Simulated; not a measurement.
# Cr2Cu4I6, r2SCAN: a self-consistent calculation at fixed positions

Program: an electronic-structure code (development build), plane waves with its own PAW datasets. The cell is a known structure type with other elements put in, then strained and with its atoms displaced. It was generated, and needn't be a real material.

## Input

Lengths are in Å, energies in eV and positions fractional. Keys for the starting density, mixing and convergence are left out.

```yaml
crystal:
  lattice:
    - [5.032279, 6.047923, -0.290575]
    - [5.114455, -6.113617, 0.052784]
    - [0.140036, 0.16165, -6.019145]
  atoms:
    - { symbol: Cr, position: [0.690639, 0.323284, 0.743908] }
    - { symbol: Cr, position: [0.319545, 0.682902, 0.250419] }
    - { symbol: Cu, position: [0.840832, 0.839298, 0.999999] }
    - { symbol: Cu, position: [0.140825, 0.155947, 0.506986] }
    - { symbol: Cu, position: [0.159368, 0.163837, 0.013909] }
    - { symbol: Cu, position: [0.835679, 0.850518, 0.504287] }
    - { symbol: I, position: [0.110515, 0.877618, 0.742092] }
    - { symbol: I, position: [0.892967, 0.118106, 0.242413] }
    - { symbol: I, position: [0.610225, 0.829766, 0.751459] }
    - { symbol: I, position: [0.407943, 0.163984, 0.250203] }
    - { symbol: I, position: [0.829904, 0.60326, 0.251751] }
    - { symbol: I, position: [0.165201, 0.401997, 0.74438] }
kpoints:
  mp_grid: { grid: [3, 3, 3], shift: [0.5, 0.0, 0.0] }
magnetization:
  spin_polarized: false
scf:
  occupations: { method: fermi_dirac }
  lower_state_search: "off"
hamiltonian:
  pseudopotentials: { kind: paw }
  xc: r2scan
basis:
  ecutwfc: 500
```

## Result

- Free energy: -78445.9737 eV per cell, -6537.1645 eV per atom (its zero depends on the PAW datasets)
- Energy extrapolated to zero smearing: -78445.7651 eV per cell
- Valence electrons: 206
- k-points at the start of the run: 14
- Spin: not polarised

Electrons near each atom are the smooth valence density's integral over a sphere (radii in Å: Cr 1.40, Cu 1.40, I 1.40). The spheres may overlap, only waves up to 11 Å⁻¹ are summed, and the values aren't ionic charges.

| Atom | Electrons |
|---|---|
| Cr 1 | 12.54 |
| Cr 2 | 12.54 |
| Cu 3 | 18.79 |
| Cu 4 | 18.72 |
| Cu 5 | 18.70 |
| Cu 6 | 18.93 |
| I 7 | 15.24 |
| I 8 | 15.29 |
| I 9 | 15.30 |
| I 10 | 15.17 |
| I 11 | 15.20 |
| I 12 | 15.19 |

Long-wave Fourier components of the smooth valence density, as its integral over the cell times exp(-iG·r), in electrons:

| h k l | d, Å | Re | Im |
|---|---|---|---|
| 0 1 0 | 7.842 | 41.8 | 0.64 |
| 1 0 0 | 7.726 | 44.7 | 3.25 |
| 1 -1 0 | 6.074 | 64.6 | 3.58 |
| 0 0 1 | 6.007 | -1.14 | -0.29 |
| 1 1 0 | 5.069 | -26.2 | -0.65 |
| 1 0 1 | 4.915 | 1.04 | 1.14 |
| 0 1 1 | 4.770 | -7.22 | -1.39 |
| 0 1 -1 | 4.767 | 5.29 | 1.47 |
| 1 0 -1 | 4.586 | -3.51 | -2.23 |
| 1 -1 1 | 4.395 | -8.95 | -1.41 |
| 1 -1 -1 | 4.157 | 9.32 | -1.50 |
| 1 1 1 | 3.967 | -5.20 | 0.42 |
| 0 2 0 | 3.921 | -42.6 | 0.59 |
| 2 0 0 | 3.863 | -39.1 | -1.96 |

This state isn't known to be the ground state.
